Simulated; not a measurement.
# Ce4Se3O4, a composed functional: a self-consistent calculation at fixed positions

Program: an electronic-structure code (development build), plane waves with its own PAW datasets. The cell is a slab in vacuum. It was generated, and needn't be a real material.

## Input

Lengths are in Å, energies in eV and positions fractional. Keys for the starting density, mixing and convergence are left out.

```yaml
crystal:
  lattice:
    - [6.773774, 0.0, 0.0]
    - [-1.211638, -3.902969, 0.0]
    - [0.0, 0.0, 19.643766]
  atoms:
    - { symbol: Ce, position: [0.011065, 0.996587, 0.174611], spin: 1.0 }
    - { symbol: Ce, position: [0.059479, 0.061983, 0.393926], spin: 1.0 }
    - { symbol: Ce, position: [0.343688, 0.695286, 0.091378], spin: 1.0 }
    - { symbol: Ce, position: [0.364264, 0.583134, 0.278533], spin: 1.0 }
    - { symbol: Se, position: [0.731005, 0.403938, 0.044492] }
    - { symbol: Se, position: [0.713577, 0.264353, 0.345664] }
    - { symbol: Se, position: [0.622743, 0.273636, 0.187397] }
    - { symbol: O, position: [0.205046, 0.060922, 0.066122] }
    - { symbol: O, position: [0.15586, 0.108982, 0.277356] }
    - { symbol: O, position: [0.160981, 0.548247, 0.174706] }
    - { symbol: O, position: [0.232767, 0.622493, 0.397098] }
kpoints:
  mp_grid: { grid: [3, 5, 1], shift: [0.5, 0.5, 0.0] }
magnetization:
  spin_polarized: true
scf:
  occupations: { method: fermi_dirac }
hamiltonian:
  pseudopotentials: { kind: paw }
  xc:
    exchange: { pbe: { weight: 1.0, kappa: 1.101, mu: 0.113 } }
    correlation: pbe
basis:
  ecutwfc: 420
```

## Result

- Free energy: -44343.5914 eV per cell, -4031.2356 eV per atom (its zero depends on the PAW datasets)
- Energy extrapolated to zero smearing: -44343.2221 eV per cell
- Valence electrons: 120
- k-points at the start of the run: 8
- Spin: collinear
- Total spin moment of the cell: about 2.9 μB

Electrons near each atom are the smooth valence density's integral over a sphere (radii in Å: Ce 1.40, Se 1.40, O 0.95). The spheres may overlap, only waves up to 11 Å⁻¹ are summed, and the values aren't ionic charges. The spin moments are the program's own, from other spheres that don't overlap.

| Atom | Electrons | Spin moment, μB |
|---|---|---|
| Ce 1 | 9.47 | 0.73 |
| Ce 2 | 9.38 | 0.78 |
| Ce 3 | 9.66 | 0.35 |
| Ce 4 | 9.51 | 0.64 |
| Se 5 | 14.76 | 0.01 |
| Se 6 | 14.94 | -0.03 |
| Se 7 | 14.95 | -0.01 |
| O 8 | 5.63 | -0.02 |
| O 9 | 5.75 | -0.02 |
| O 10 | 5.81 | -0.02 |
| O 11 | 5.58 | -0.03 |

Long-wave Fourier components of the smooth valence density, as its integral over the cell times exp(-iG·r), in electrons:

| h k l | d, Å | Re | Im |
|---|---|---|---|
| 0 0 1 | 19.644 | 18.7 | -84.7 |
| 0 0 2 | 9.822 | -16.2 | -10.3 |
| 0 0 3 | 6.548 | 9.86 | -22.3 |
| 1 0 0 | 6.469 | -0.58 | -0.60 |
| 1 0 1 | 6.145 | -10.7 | 6.37 |
| 1 0 -1 | 6.145 | -4.36 | 3.75 |
| 1 0 2 | 5.403 | 2.44 | 11.1 |
| 1 0 -2 | 5.403 | 4.61 | -1.53 |
| 0 0 4 | 4.911 | -16.1 | -8.77 |
| 1 0 3 | 4.602 | -1.79 | 3.16 |
| 1 0 -3 | 4.602 | -2.27 | 15.4 |
| 0 0 5 | 3.929 | 14.1 | 1.32 |
| 1 0 4 | 3.912 | -2.02 | 9.80 |
| 1 0 -4 | 3.912 | -10.5 | -6.83 |

This state isn't known to be the ground state. An open f shell has many self-consistent states, and a run often ends in a higher one.
